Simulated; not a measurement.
# In2PAu3, a composed functional: a self-consistent calculation at fixed positions

Program: an electronic-structure code (development build), plane waves with its own PAW datasets. The cell is a crystal's, with a point defect. It was generated, and needn't be a real material.

## Input

Lengths are in Å, energies in eV and positions fractional. Keys for the starting density, mixing and convergence are left out.

```yaml
crystal:
  lattice:
    - [-0.041729, 3.810724, 3.977523]
    - [3.746978, -0.005673, 3.941467]
    - [3.692052, 3.719742, 0.049253]
  atoms:
    - { symbol: In, position: [0.989317, 0.014954, 0.986552] }
    - { symbol: In, position: [0.2692, 0.263927, 0.235529] }
    - { symbol: P, position: [0.608656, 0.632969, 0.633806] }
    - { symbol: Au, position: [0.13296, 0.61446, 0.618035] }
    - { symbol: Au, position: [0.612849, 0.644417, 0.124806] }
    - { symbol: Au, position: [0.643991, 0.120319, 0.614019] }
kpoints:
  mp_grid: { grid: [4, 4, 4], shift: [0.5, 0.5, 0.5] }
magnetization:
  spin_polarized: false
scf:
  occupations: { method: gaussian, width: 0.0235 }
  lower_state_search: "off"
hamiltonian:
  pseudopotentials: { kind: paw }
  xc: { exchange: r2scan, correlation: pbe }
total_charge: 1
basis:
  ecutwfc: 500
```

## Result

- Free energy: -51482.4301 eV per cell, -8580.4050 eV per atom (its zero depends on the PAW datasets)
- Energy extrapolated to zero smearing: -51482.4297 eV per cell
- Valence electrons: 87
- k-points at the start of the run: 32
- Spin: not polarised

Electrons near each atom are the smooth valence density's integral over a sphere (radii in Å: In 1.40, P 1.39, Au 1.40). The spheres may overlap, only waves up to 11 Å⁻¹ are summed, and the values aren't ionic charges.

| Atom | Electrons |
|---|---|
| In 1 | 11.24 |
| In 2 | 11.24 |
| P 3 | 4.35 |
| Au 4 | 17.91 |
| Au 5 | 17.93 |
| Au 6 | 17.92 |

Long-wave Fourier components of the smooth valence density, as its integral over the cell times exp(-iG·r), in electrons:

| h k l | d, Å | Re | Im |
|---|---|---|---|
| 1 0 0 | 4.467 | -4.44 | 3.37 |
| 0 1 0 | 4.413 | -2.81 | 3.05 |
| 1 1 1 | 4.399 | -18.8 | -19.3 |
| 0 0 1 | 4.325 | -3.16 | 2.74 |
| 1 1 0 | 3.934 | 0.73 | 13.1 |
| 1 0 1 | 3.766 | -1.66 | 12.9 |
| 0 1 1 | 3.739 | 1.56 | 11.0 |
| 2 1 1 | 2.751 | 22.9 | -2.19 |
| 1 2 1 | 2.716 | 22.6 | -2.09 |
| 1 0 -1 | 2.705 | 4.03 | -3.13 |
| 0 1 -1 | 2.691 | 4.15 | -0.45 |
| 1 -1 0 | 2.689 | 4.16 | 5.95 |
| 1 1 2 | 2.620 | 22.1 | 2.84 |
| 2 1 0 | 2.369 | 13.6 | 14.4 |

This state isn't known to be the ground state.
